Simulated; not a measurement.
# NAuCa3, PBE: a self-consistent calculation at fixed positions

Program: an electronic-structure code (development build), plane waves with its own PAW datasets. The cell is strained, with displaced atoms. It was generated, and needn't be a real material.

## Input

Lengths are in Å, energies in eV and positions fractional. Keys for the starting density, mixing and convergence are left out.

```yaml
crystal:
  lattice:
    - [4.69465, -0.047707, 0.101661]
    - [-0.047707, 4.805963, 0.117041]
    - [0.101661, 0.117041, 4.87724]
  atoms:
    - { symbol: "N", position: [0.529414, 0.50848, 0.5477] }
    - { symbol: Au, position: [0.008353, 0.025379, 0.967747] }
    - { symbol: Ca, position: [0.987369, 0.488827, 0.488527] }
    - { symbol: Ca, position: [0.497324, 0.973955, 0.504419] }
    - { symbol: Ca, position: [0.532776, 0.488274, 0.971231] }
kpoints:
  mp_grid: { grid: [4, 4, 4], shift: [0.5, 0.0, 0.5] }
magnetization:
  spin_polarized: false
scf:
  occupations: { method: fermi_dirac }
  lower_state_search: "off"
hamiltonian:
  pseudopotentials: { kind: paw }
  xc: pbe
basis:
  ecutwfc: 420
```

## Result

- Free energy: -18987.1022 eV per cell, -3797.4204 eV per atom (its zero depends on the PAW datasets)
- Energy extrapolated to zero smearing: -18987.0568 eV per cell
- Valence electrons: 54
- k-points at the start of the run: 32
- Spin: not polarised

Electrons near each atom are the smooth valence density's integral over a sphere (radii in Å: N 1.02, Au 1.40, Ca 1.40). The spheres may overlap, only waves up to 11 Å⁻¹ are summed, and the values aren't ionic charges.

| Atom | Electrons |
|---|---|
| N 1 | 4.86 |
| Au 2 | 17.78 |
| Ca 3 | 8.66 |
| Ca 4 | 8.59 |
| Ca 5 | 8.73 |

Long-wave Fourier components of the smooth valence density, as the integral over the cell of the density times exp(-iG·r), in electrons:

| h k l | d, Å | Re | Im |
|---|---|---|---|
| 0 0 1 | 4.870 | 3.26 | 5.62 |
| 0 1 0 | 4.801 | 3.21 | -2.11 |
| 1 0 0 | 4.691 | 3.61 | 2.05 |
| 0 1 1 | 3.506 | 10.9 | -2.41 |
| 1 0 1 | 3.454 | 10.3 | -0.77 |
| 1 -1 0 | 3.392 | 10.5 | 0.02 |
| 0 1 -1 | 3.338 | 9.80 | -4.12 |
| 1 1 0 | 3.319 | 10.3 | -6.43 |
| 1 0 -1 | 3.308 | 10.5 | -0.25 |
| 1 1 1 | 2.829 | 24.0 | 3.89 |
| 1 -1 -1 | 2.788 | 22.8 | -4.90 |
| 1 -1 1 | 2.779 | 23.0 | 3.69 |
| 1 1 -1 | 2.664 | 21.2 | -4.51 |
| 0 0 2 | 2.435 | 24.5 | 4.05 |

This state isn't known to be the ground state.
